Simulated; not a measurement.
# Au3Ta3Ge3, PBE0: a self-consistent calculation at fixed positions

Program: an electronic-structure code (development build), plane waves with its own PAW datasets. The cell is a known structure type with other elements put in, then strained and with its atoms displaced. It was generated, and needn't be a real material.

## Input

Lengths are in Å, energies in eV and positions fractional. Keys for the starting density, mixing and convergence are left out.

```yaml
crystal:
  lattice:
    - [6.941737, -0.037057, 0.004136]
    - [-3.502961, 5.980957, -0.056315]
    - [0.002317, -0.035098, 3.922051]
  atoms:
    - { symbol: Au, position: [0.254265, 0.964772, 0.525479] }
    - { symbol: Au, position: [0.731985, 0.719819, 0.510961] }
    - { symbol: Au, position: [0.963947, 0.238198, 0.54579] }
    - { symbol: Ta, position: [0.601229, 0.008697, 0.947071] }
    - { symbol: Ta, position: [0.416335, 0.429605, 0.992864] }
    - { symbol: Ta, position: [0.02849, 0.631562, 0.938219] }
    - { symbol: Ge, position: [0.333991, 0.659033, 0.524174] }
    - { symbol: Ge, position: [0.644494, 0.33139, 0.523572] }
    - { symbol: Ge, position: [0.957087, 0.957015, 0.054366] }
kpoints:
  mp_grid: { grid: [2, 2, 3], shift: [0, 0, 0] }
magnetization:
  spin_polarized: false
scf:
  occupations: { method: fermi_dirac, width: 0.0279 }
hamiltonian:
  pseudopotentials: { kind: paw }
  xc: pbe0
basis:
  ecutwfc: 420
```

## Result

The hybrid ran on the mesh above. Its free energy and density were then corrected to a 3×3×5 mesh, by adding the change that a PBE run showed between the two meshes.

- Free energy: -82123.4125 eV per cell, -9124.8236 eV per atom (its zero depends on the PAW datasets)
- Valence electrons: 138
- k-points at the start of the run: 8
- Spin: not polarised

Electrons near each atom are the smooth valence density's integral over a sphere (radii in Å: Au 1.40, Ta 1.40, Ge 1.40). The spheres may overlap, only waves up to 11 Å⁻¹ are summed, and the values aren't ionic charges.

| Atom | Electrons |
|---|---|
| Au 1 | 18.13 |
| Au 2 | 18.22 |
| Au 3 | 18.00 |
| Ta 4 | 11.00 |
| Ta 5 | 10.91 |
| Ta 6 | 11.08 |
| Ge 7 | 13.35 |
| Ge 8 | 13.25 |
| Ge 9 | 13.27 |

Long-wave Fourier components of the smooth valence density, as its integral over the cell times exp(-iG·r), in electrons:

| h k l | d, Å | Re | Im |
|---|---|---|---|
| 1 -1 0 | 6.027 | 5.15 | -1.03 |
| 1 0 0 | 5.971 | 4.66 | 5.08 |
| 0 1 0 | 5.961 | 7.30 | 9.05 |
| 0 0 1 | 3.922 | -28.8 | 13.3 |
| 2 -1 0 | 3.471 | 2.21 | 19.0 |
| 1 -2 0 | 3.465 | -4.63 | -14.1 |
| 1 1 0 | 3.433 | 18.1 | -4.46 |
| 0 1 -1 | 3.304 | 3.28 | 3.94 |
| 1 -1 1 | 3.302 | 5.38 | -7.06 |
| 1 0 -1 | 3.290 | 4.68 | 0.93 |
| 1 -1 -1 | 3.272 | 7.76 | 10.4 |
| 1 0 1 | 3.266 | 6.05 | -1.30 |
| 0 1 1 | 3.249 | 6.22 | -1.15 |
| 2 -2 0 | 3.014 | -2.19 | 0.67 |

This state isn't known to be the ground state.
